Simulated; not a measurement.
# Cl12Ir4, r2SCAN: a self-consistent calculation at fixed positions

Program: an electronic-structure code (development build), plane waves with its own PAW datasets. The cell is a crystal's, with a point defect. It was generated, and needn't be a real material.

## Input

Lengths are in Å, energies in eV and positions fractional. Keys for the starting density, mixing and convergence are left out.

```yaml
crystal:
  lattice:
    - [-3.895835, 5.087876, 0.083349]
    - [3.669414, 0.016483, 10.477229]
    - [3.412953, 4.745774, 0.093377]
  atoms:
    - { symbol: Cl, position: [0.308202, 0.067133, 0.411211] }
    - { symbol: Cl, position: [0.837544, 0.072317, 0.991296] }
    - { symbol: Cl, position: [0.009403, 0.406772, 0.817282] }
    - { symbol: Cl, position: [0.463374, 0.394228, 0.253364] }
    - { symbol: Cl, position: [0.683375, 0.914879, 0.587616] }
    - { symbol: Cl, position: [0.228252, 0.926969, 0.994725] }
    - { symbol: Cl, position: [0.063724, 0.562811, 0.173046] }
    - { symbol: Cl, position: [0.558421, 0.606549, 0.714084] }
    - { symbol: Ir, position: [0.015639, 0.08697, 0.235508] }
    - { symbol: Ir, position: [0.219324, 0.402431, 0.0075] }
    - { symbol: Ir, position: [0.997122, 0.927459, 0.789456] }
    - { symbol: Cl, position: [0.772482, 0.576921, 0.96663] }
    - { symbol: Cl, position: [0.371366, 0.249155, 0.867575] }
    - { symbol: Cl, position: [0.927315, 0.245762, 0.369856] }
    - { symbol: Cl, position: [0.633785, 0.732745, 0.108356] }
    - { symbol: Ir, position: [0.055507, 0.732306, 0.6956] }
kpoints:
  mp_grid: { grid: [3, 2, 4], shift: [0.0, 0.0, 0.0] }
magnetization:
  spin_polarized: false
scf:
  occupations: { method: cold, width: 0.0729 }
  lower_state_search: "off"
hamiltonian:
  pseudopotentials: { kind: paw }
  xc: r2scan
basis:
  ecutwfc: 500
```

## Result

- Free energy: -60793.3591 eV per cell, -3799.5849 eV per atom (its zero depends on the PAW datasets)
- Energy extrapolated to zero smearing: -60793.3594 eV per cell
- Valence electrons: 152
- k-points at the start of the run: 14
- Spin: not polarised

Electrons near each atom are the smooth valence density's integral over a sphere (radii in Å: Cl 1.28, Ir 1.40). The spheres may overlap, only waves up to 11 Å⁻¹ are summed, and the values aren't ionic charges.

| Atom | Electrons |
|---|---|
| Cl 1 | 6.21 |
| Cl 2 | 6.56 |
| Cl 3 | 6.64 |
| Cl 4 | 6.25 |
| Cl 5 | 6.13 |
| Cl 6 | 6.34 |
| Cl 7 | 6.17 |
| Cl 8 | 6.12 |
| Ir 9 | 16.14 |
| Ir 10 | 16.31 |
| Ir 11 | 16.04 |
| Cl 12 | 6.37 |
| Cl 13 | 6.23 |
| Cl 14 | 6.34 |
| Cl 15 | 6.17 |
| Ir 16 | 15.86 |

Long-wave Fourier components of the smooth valence density, as the integral over the cell of the density times exp(-iG·r), in electrons:

| h k l | d, Å | Re | Im |
|---|---|---|---|
| 0 1 0 | 10.467 | 8.50 | 1.54 |
| 1 0 0 | 5.914 | 42.9 | -14.8 |
| 1 -1 0 | 5.857 | 34.1 | 2.60 |
| 0 1 1 | 5.438 | -42.4 | -7.01 |
| 0 0 1 | 5.371 | 28.9 | 10.4 |
| 0 2 0 | 5.234 | 14.2 | 4.69 |
| 1 0 1 | 4.898 | 6.11 | -1.16 |
| 1 1 0 | 4.648 | 5.21 | 9.92 |
| 1 -2 0 | 4.566 | -7.99 | -0.16 |
| 1 1 1 | 4.499 | -28.5 | 4.39 |
| 0 2 1 | 4.418 | -6.75 | 2.17 |
| 1 -1 1 | 4.376 | 31.8 | 5.37 |
| 0 1 -1 | 4.313 | 13.8 | -5.50 |
| 1 2 1 | 3.642 | 1.11 | -3.71 |

This state isn't known to be the ground state.
